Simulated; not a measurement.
# Al4Sc2, a composed functional: a self-consistent calculation at fixed positions

Program: an electronic-structure code (development build), plane waves with its own PAW datasets. The cell is a known structure type with other elements put in, then strained and with its atoms displaced. It was generated, and needn't be a real material.

## Input

Lengths are in Å, energies in eV and positions fractional. Keys for the starting density, mixing and convergence are left out.

```yaml
crystal:
  lattice:
    - [-4.501975, 0.11442, -0.022405]
    - [0.023008, -0.072362, 4.652355]
    - [-0.092094, 4.100647, 2.262375]
  atoms:
    - { symbol: Al, position: [0.4947, 0.847273, 0.336212] }
    - { symbol: Al, position: [0.472671, 0.167898, 0.684807] }
    - { symbol: Al, position: [0.998404, 0.369369, 0.314534] }
    - { symbol: Al, position: [0.011927, 0.700174, 0.652488] }
    - { symbol: Sc, position: [0.008588, 0.039171, 0.988568] }
    - { symbol: Sc, position: [0.500509, 0.531811, 0.99381] }
kpoints:
  mp_grid: { grid: [4, 5, 4], shift: [0.5, 0.0, 0.0] }
magnetization:
  spin_polarized: false
scf:
  occupations: { method: fermi_dirac }
  lower_state_search: "off"
hamiltonian:
  pseudopotentials: { kind: paw }
  xc: { exchange: { slater: 0.14, rpbe: 0.86 }, correlation: vwn5 }
basis:
  ecutwfc: 420
```

## Result

- Free energy: -6492.3755 eV per cell, -1082.0626 eV per atom (its zero depends on the PAW datasets)
- Energy extrapolated to zero smearing: -6492.2769 eV per cell
- Valence electrons: 34
- k-points at the start of the run: 40
- Spin: not polarised

Electrons near each atom are the smooth valence density's integral over a sphere (radii in Å: Al 1.40, Sc 1.40). The spheres may overlap, only waves up to 11 Å⁻¹ are summed, and the values aren't ionic charges.

| Atom | Electrons |
|---|---|
| Al 1 | 2.53 |
| Al 2 | 2.55 |
| Al 3 | 2.50 |
| Al 4 | 2.54 |
| Sc 5 | 10.20 |
| Sc 6 | 10.17 |

Long-wave Fourier components of the smooth valence density, as its integral over the cell times exp(-iG·r), in electrons:

| h k l | d, Å | Re | Im |
|---|---|---|---|
| 1 0 0 | 4.498 | 0.01 | -0.91 |
| 0 0 1 | 4.131 | 13.6 | 0.85 |
| 0 1 0 | 4.107 | 0.04 | -0.10 |
| 0 1 1 | 4.001 | -0.01 | -0.12 |
| 1 0 1 | 3.122 | 0.12 | -0.17 |
| 1 -1 0 | 3.083 | 11.6 | 2.33 |
| 1 1 1 | 3.014 | 11.5 | -2.44 |
| 1 1 0 | 2.985 | 11.2 | -3.14 |
| 1 0 -1 | 2.969 | -0.23 | -0.35 |
| 1 -1 -1 | 2.965 | 11.6 | 1.59 |
| 0 1 -1 | 2.402 | -0.11 | -0.47 |
| 0 1 2 | 2.339 | 0.01 | 0.12 |
| 0 2 1 | 2.325 | 9.31 | -3.78 |
| 2 0 0 | 2.249 | 9.37 | -0.53 |

This state isn't known to be the ground state.
